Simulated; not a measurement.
# EuAs2, r2SCAN: a self-consistent calculation at fixed positions

Program: an electronic-structure code (development build), plane waves with its own PAW datasets. The cell is a known structure type with other elements put in, at an estimated volume. It was generated, and needn't be a real material.

## Input

Lengths are in Å, energies in eV and positions fractional. Keys for the starting density, mixing and convergence are left out.

```yaml
crystal:
  lattice:
    - [0.0, 3.223095, 3.223095]
    - [3.223095, 0.0, 3.223095]
    - [3.223095, 3.223095, 0.0]
  atoms:
    - { symbol: Eu, position: [0.0, 0.0, 0.0] }
    - { symbol: As, position: [0.25, 0.25, 0.25] }
    - { symbol: As, position: [0.75, 0.75, 0.75] }
kpoints:
  mp_grid: { grid: [5, 5, 5], shift: [0.0, 0.0, 0.0] }
magnetization:
  spin_polarized: false
scf:
  occupations: { method: fermi_dirac }
  lower_state_search: "off"
hamiltonian:
  pseudopotentials: { kind: paw }
  xc: r2scan
basis:
  ecutwfc: 500
```

## Result

- Free energy: -18502.8951 eV per cell, -6167.6317 eV per atom (its zero depends on the PAW datasets)
- Energy extrapolated to zero smearing: -18502.8410 eV per cell
- Valence electrons: 47
- k-points at the start of the run: 10
- Spin: not polarised

Electrons near each atom are the smooth valence density's integral over a sphere (radii in Å: Eu 1.40, As 1.40). The spheres may overlap, only waves up to 11 Å⁻¹ are summed, and the values aren't ionic charges.

| Atom | Electrons |
|---|---|
| Eu 1 | 14.99 |
| As 2 | 14.10 |
| As 3 | 14.10 |

Long-wave Fourier components of the smooth valence density, as its integral over the cell times exp(-iG·r), in electrons:

| h k l | d, Å | Re | Im |
|---|---|---|---|
| 0 0 1 | 3.722 | 11.3 | 0.00 |
| 0 1 0 | 3.722 | 11.3 | 0.00 |
| 1 0 0 | 3.722 | 11.3 | 0.00 |
| 1 1 1 | 3.722 | 11.3 | 0.00 |
| 0 1 1 | 3.223 | -10.9 | 0.00 |
| 1 0 1 | 3.223 | -10.9 | 0.00 |
| 1 1 0 | 3.223 | -10.9 | 0.00 |
| 0 1 -1 | 2.279 | 23.3 | 0.00 |
| 1 0 -1 | 2.279 | 23.3 | 0.00 |
| 1 1 2 | 2.279 | 23.3 | 0.00 |
| 1 2 1 | 2.279 | 23.3 | 0.00 |
| 1 -1 0 | 2.279 | 23.3 | 0.00 |
| 2 1 1 | 2.279 | 23.3 | 0.00 |
| 1 1 -1 | 1.944 | 5.54 | 0.00 |

A later search on this cell and these settings reached a state 206 meV per atom lower, so the state above isn't the ground state.
